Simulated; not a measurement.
# Rb2F6Ge, ωPBEh: a self-consistent calculation at fixed positions

Program: an electronic-structure code (development build), plane waves with its own PAW datasets. The cell is strained, with displaced atoms. It was generated, and needn't be a real material.

## Input

Lengths are in Å, energies in eV and positions fractional. Keys for the starting density, mixing and convergence are left out.

```yaml
crystal:
  lattice:
    - [5.633387, -0.081221, -0.056779]
    - [-2.887033, 4.953589, -0.04647]
    - [-0.046731, -0.071142, 4.635278]
  atoms:
    - { symbol: Rb, position: [0.339475, 0.670804, 0.690779] }
    - { symbol: Rb, position: [0.669835, 0.338136, 0.302383] }
    - { symbol: F, position: [0.147834, 0.852766, 0.20874] }
    - { symbol: F, position: [0.140092, 0.286059, 0.206334] }
    - { symbol: F, position: [0.715323, 0.855412, 0.211384] }
    - { symbol: F, position: [0.85071, 0.139782, 0.785377] }
    - { symbol: F, position: [0.287507, 0.14453, 0.787665] }
    - { symbol: F, position: [0.857329, 0.714322, 0.788106] }
    - { symbol: Ge, position: [0.001328, 0.001574, 0.002539] }
kpoints:
  mp_grid: { grid: [2, 2, 2], shift: [0, 0, 0] }
magnetization:
  spin_polarized: false
scf:
  occupations: { method: fermi_dirac, width: 0.0815 }
hamiltonian:
  pseudopotentials: { kind: paw }
  xc: wpbeh
basis:
  ecutwfc: 420
```

## Result

The hybrid ran on the mesh above. Its free energy and density were then corrected to a 4×4×4 mesh, by adding the change that a PBE run showed between the two meshes.

- Free energy: -15692.4674 eV per cell, -1743.6075 eV per atom (its zero depends on the PAW datasets)
- Valence electrons: 74
- k-points at the start of the run: 8
- Spin: not polarised

Electrons near each atom are the smooth valence density's integral over a sphere (radii in Å: Rb 1.40, F 0.96, Ge 1.40). The spheres may overlap, only waves up to 11 Å⁻¹ are summed, and the values aren't ionic charges.

| Atom | Electrons |
|---|---|
| Rb 1 | 7.47 |
| Rb 2 | 7.47 |
| F 3 | 6.84 |
| F 4 | 6.89 |
| F 5 | 6.86 |
| F 6 | 6.84 |
| F 7 | 6.85 |
| F 8 | 6.86 |
| Ge 9 | 17.06 |

Long-wave Fourier components of the smooth valence density, as its integral over the cell times exp(-iG·r), in electrons:

| h k l | d, Å | Re | Im |
|---|---|---|---|
| 1 -1 0 | 4.947 | 18.0 | 0.08 |
| 0 1 0 | 4.910 | 18.2 | 0.27 |
| 1 0 0 | 4.824 | 17.9 | 0.23 |
| 0 0 1 | 4.633 | 16.4 | -0.12 |
| 0 1 -1 | 3.423 | 15.5 | -0.62 |
| 1 0 -1 | 3.398 | 13.6 | 0.28 |
| 1 -1 -1 | 3.386 | 15.5 | -0.29 |
| 1 -1 1 | 3.377 | 13.3 | -0.04 |
| 0 1 1 | 3.319 | 13.4 | 0.07 |
| 1 0 1 | 3.288 | 15.1 | -0.71 |
| 1 -2 0 | 2.866 | 8.13 | 0.53 |
| 2 -1 0 | 2.815 | 7.88 | 0.21 |
| 1 1 0 | 2.795 | 8.07 | -0.28 |
| 2 -2 0 | 2.474 | -7.60 | 0.35 |

This state isn't known to be the ground state.
